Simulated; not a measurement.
# OLi2NbH2, RPBE +U: a self-consistent calculation at fixed positions

Program: an electronic-structure code (development build), plane waves with its own PAW datasets. The cell is a stack of two films. It was generated, and needn't be a real material.

## Input

Lengths are in Å, energies in eV and positions fractional. Keys for the starting density, mixing and convergence are left out.

```yaml
crystal:
  lattice:
    - [3.223089, -0.066844, 0.044085]
    - [1.669433, -2.932913, -0.003051]
    - [0.080554, 0.052944, 5.907722]
  atoms:
    - { symbol: O, position: [0.231709, 0.884914, 0.202236] }
    - { symbol: Li, position: [0.642572, 0.122673, 0.339283] }
    - { symbol: Li, position: [0.863483, 0.52588, 0.129249] }
    - { symbol: Nb, position: [0.552536, 0.583853, 0.675303] }
    - { symbol: H, position: [0.911011, 0.894656, 0.781713] }
    - { symbol: H, position: [0.233543, 0.220653, 0.566537] }
kpoints:
  mp_grid: { grid: [6, 6, 3], shift: [0.0, 0.0, 0.0] }
magnetization:
  spin_polarized: false
scf:
  occupations: { method: fermi_dirac }
  lower_state_search: "off"
hamiltonian:
  pseudopotentials: { kind: paw }
  xc: rpbe
  hubbard:
    projectors: all-electron-ortho-atomic
    sites: [{ species: Nb, l: d, u_eff: 0.65 }]
basis:
  ecutwfc: 420
```

## Result

- Free energy: -5570.9182 eV per cell, -928.4864 eV per atom (its zero depends on the PAW datasets)
- Energy extrapolated to zero smearing: -5570.8769 eV per cell
- Valence electrons: 27
- k-points at the start of the run: 56
- Spin: not polarised

Electrons near each atom are the smooth valence density's integral over a sphere (radii in Å: O 0.95, Li 1.40, Nb 1.40, H 0.66). The spheres may overlap, only waves up to 11 Å⁻¹ are summed, and the values aren't ionic charges.

| Atom | Electrons |
|---|---|
| O 1 | 5.63 |
| Li 2 | 3.87 |
| Li 3 | 3.80 |
| Nb 4 | 11.28 |
| H 5 | 0.72 |
| H 6 | 0.73 |

Eigenvalues of the Hubbard occupation matrices (for one spin):

- Nb 4 4d: 0.29 0.36 0.39 0.53 0.60

Long-wave Fourier components of the smooth valence density, as its integral over the cell times exp(-iG·r), in electrons:

| h k l | d, Å | Re | Im |
|---|---|---|---|
| 0 0 1 | 5.905 | -3.44 | 1.41 |
| 0 0 2 | 2.953 | -8.82 | -8.48 |
| 0 1 0 | 2.897 | -1.96 | 4.94 |
| 1 1 0 | 2.865 | 5.73 | -6.59 |
| 1 0 0 | 2.767 | -4.51 | 0.10 |
| 0 1 -1 | 2.620 | 2.19 | 7.62 |
| 1 1 1 | 2.594 | 0.10 | 0.83 |
| 0 1 1 | 2.582 | 0.37 | -5.51 |
| 1 1 -1 | 2.562 | -2.52 | -1.48 |
| 1 0 1 | 2.538 | 0.53 | -5.61 |
| 1 0 -1 | 2.475 | 6.92 | 3.03 |
| 0 1 -2 | 2.087 | -4.17 | -7.24 |
| 1 1 2 | 2.072 | -10.2 | 0.72 |
| 1 0 2 | 2.053 | 0.91 | 1.80 |

This state isn't known to be the ground state.
